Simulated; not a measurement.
# ReO2Cu, PBE: a self-consistent calculation at fixed positions

Program: an electronic-structure code (development build), plane waves with its own PAW datasets. The cell is a known structure type with other elements put in, at an estimated volume. It was generated, and needn't be a real material.

## Input

Lengths are in Å, energies in eV and positions fractional. Keys for the starting density, mixing and convergence are left out.

```yaml
crystal:
  lattice:
    - [3.058904, 0.0, 0.0]
    - [-1.529452, 2.64909024, 0.0]
    - [0.0, -1.76605681, 5.38527644]
  atoms:
    - { symbol: Re, position: [0.5, 0.0, 0.5], spin: 2, spin_axis: [1.0, 0.0, 0.0] }
    - { symbol: O, position: [0.1061, 0.2122, 0.3183] }
    - { symbol: O, position: [0.8939, 0.7878, 0.6817] }
    - { symbol: Cu, position: [0.0, 0.0, 0.0], spin: 1, spin_axis: [-0.5, 0.86602, 0.0] }
kpoints:
  mp_grid: { grid: [7, 7, 4], shift: [0.0, 0.5, 0.0] }
magnetization:
  noncollinear: true
  spin_orbit: false
scf:
  occupations: { method: cold, width: 0.0174 }
hamiltonian:
  pseudopotentials: { kind: paw }
  xc: pbe
basis:
  ecutwfc: 420
```

## Result

- Free energy: -18624.0251 eV per cell, -4656.0063 eV per atom (its zero depends on the PAW datasets)
- Energy extrapolated to zero smearing: -18624.0251 eV per cell
- Valence electrons: 46
- k-points at the start of the run: 196 (the crystal's symmetry wasn't imposed)
- Spin: spinor wavefunctions
- Total spin moment of the cell: about (2.0, 0.0, 0.0) μB

Electrons near each atom are the smooth valence density's integral over a sphere (radii in Å: Re 1.40, O 0.95, Cu 1.40). The spheres may overlap, only waves up to 11 Å⁻¹ are summed, and the values aren't ionic charges. The spin moments are the program's own, under a smooth weight round each atom that overlaps its neighbours', so an atom can show some of a neighbour's spin and they needn't add up to the total.

| Atom | Electrons | Spin moment (x, y, z), μB |
|---|---|---|
| Re 1 | 14.35 | 1.33, 0.02, 0.00 |
| O 2 | 5.94 | 0.37, 0.01, 0.00 |
| O 3 | 5.94 | 0.37, 0.01, 0.00 |
| Cu 4 | 19.77 | 0.07, 0.00, 0.00 |

Long-wave Fourier components of the smooth valence density, as its integral over the cell times exp(-iG·r), in electrons:

| h k l | d, Å | Re | Im |
|---|---|---|---|
| 0 0 1 | 5.385 | 0.61 | 0.00 |
| 0 0 2 | 2.693 | 15.8 | 0.00 |
| 0 1 -1 | 2.614 | 12.8 | 0.00 |
| 1 0 0 | 2.614 | 12.8 | 0.00 |
| 1 -1 0 | 2.614 | 12.8 | 0.00 |
| 0 1 0 | 2.517 | 21.8 | 0.00 |
| 1 0 -1 | 2.517 | 21.8 | 0.00 |
| 1 -1 1 | 2.517 | 21.8 | 0.00 |
| 1 0 1 | 2.215 | 11.7 | 0.00 |
| 1 -1 -1 | 2.215 | 11.7 | 0.00 |
| 0 1 -2 | 2.215 | 11.7 | 0.00 |
| 0 1 1 | 2.049 | 0.68 | 0.00 |
| 1 0 -2 | 2.049 | 0.68 | 0.00 |
| 1 -1 2 | 2.049 | 0.68 | 0.00 |

This state isn't known to be the ground state.
